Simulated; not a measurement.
# In4Au2Ca2, PBE: a self-consistent calculation at fixed positions

Program: an electronic-structure code (development build), plane waves with its own PAW datasets. The cell is strained, with displaced atoms. It was generated, and needn't be a real material.

## Input

Lengths are in Å, energies in eV and positions fractional. Keys for the starting density, mixing and convergence are left out.

```yaml
crystal:
  lattice:
    - [4.667514, 0.020322, -0.011046]
    - [2.309825, -5.542282, -0.004357]
    - [0.018388, 0.001648, -7.765626]
  atoms:
    - { symbol: In, position: [0.372475, 0.271492, 0.964431] }
    - { symbol: In, position: [0.629608, 0.721314, 0.446241] }
    - { symbol: In, position: [0.615376, 0.739611, 0.056242] }
    - { symbol: In, position: [0.354306, 0.258327, 0.566543] }
    - { symbol: Au, position: [0.781993, 0.416344, 0.719464] }
    - { symbol: Au, position: [0.182615, 0.59123, 0.227355] }
    - { symbol: Ca, position: [0.042992, 0.860806, 0.753625] }
    - { symbol: Ca, position: [0.93912, 0.159322, 0.242257] }
kpoints:
  mp_grid: { grid: [4, 3, 3], shift: [0.0, 0.5, 0.5] }
magnetization:
  spin_polarized: false
scf:
  occupations: { method: fermi_dirac }
  lower_state_search: "off"
hamiltonian:
  pseudopotentials: { kind: paw }
  xc: pbe
basis:
  ecutwfc: 420
```

## Result

- Free energy: -52327.6244 eV per cell, -6540.9531 eV per atom (its zero depends on the PAW datasets)
- Energy extrapolated to zero smearing: -52327.5704 eV per cell
- Valence electrons: 110
- k-points at the start of the run: 19
- Spin: not polarised

Electrons near each atom are the smooth valence density's integral over a sphere (radii in Å: In 1.40, Au 1.40, Ca 1.40). The spheres may overlap, only waves up to 11 Å⁻¹ are summed, and the values aren't ionic charges.

| Atom | Electrons |
|---|---|
| In 1 | 11.48 |
| In 2 | 11.47 |
| In 3 | 11.48 |
| In 4 | 11.47 |
| Au 5 | 17.87 |
| Au 6 | 17.88 |
| Ca 7 | 8.37 |
| Ca 8 | 8.39 |

Long-wave Fourier components of the smooth valence density, as its integral over the cell times exp(-iG·r), in electrons:

| h k l | d, Å | Re | Im |
|---|---|---|---|
| 0 0 1 | 7.766 | 0.44 | -0.73 |
| 0 1 0 | 5.552 | -23.1 | -0.03 |
| 0 1 -1 | 4.517 | -15.5 | 1.22 |
| 0 1 1 | 4.516 | 18.0 | 2.80 |
| 1 0 0 | 4.316 | -4.06 | 0.60 |
| 1 1 0 | 4.290 | -6.48 | -1.04 |
| 0 0 2 | 3.883 | -11.5 | -12.6 |
| 1 0 1 | 3.780 | -14.1 | -6.60 |
| 1 0 -1 | 3.765 | 12.3 | -2.73 |
| 1 1 1 | 3.761 | 10.7 | 8.09 |
| 1 1 -1 | 3.748 | -9.66 | 4.03 |
| 0 1 -2 | 3.183 | 13.6 | -6.60 |
| 0 1 2 | 3.181 | 6.83 | 5.52 |
| 1 -1 0 | 2.913 | 9.45 | -1.28 |

This state isn't known to be the ground state.
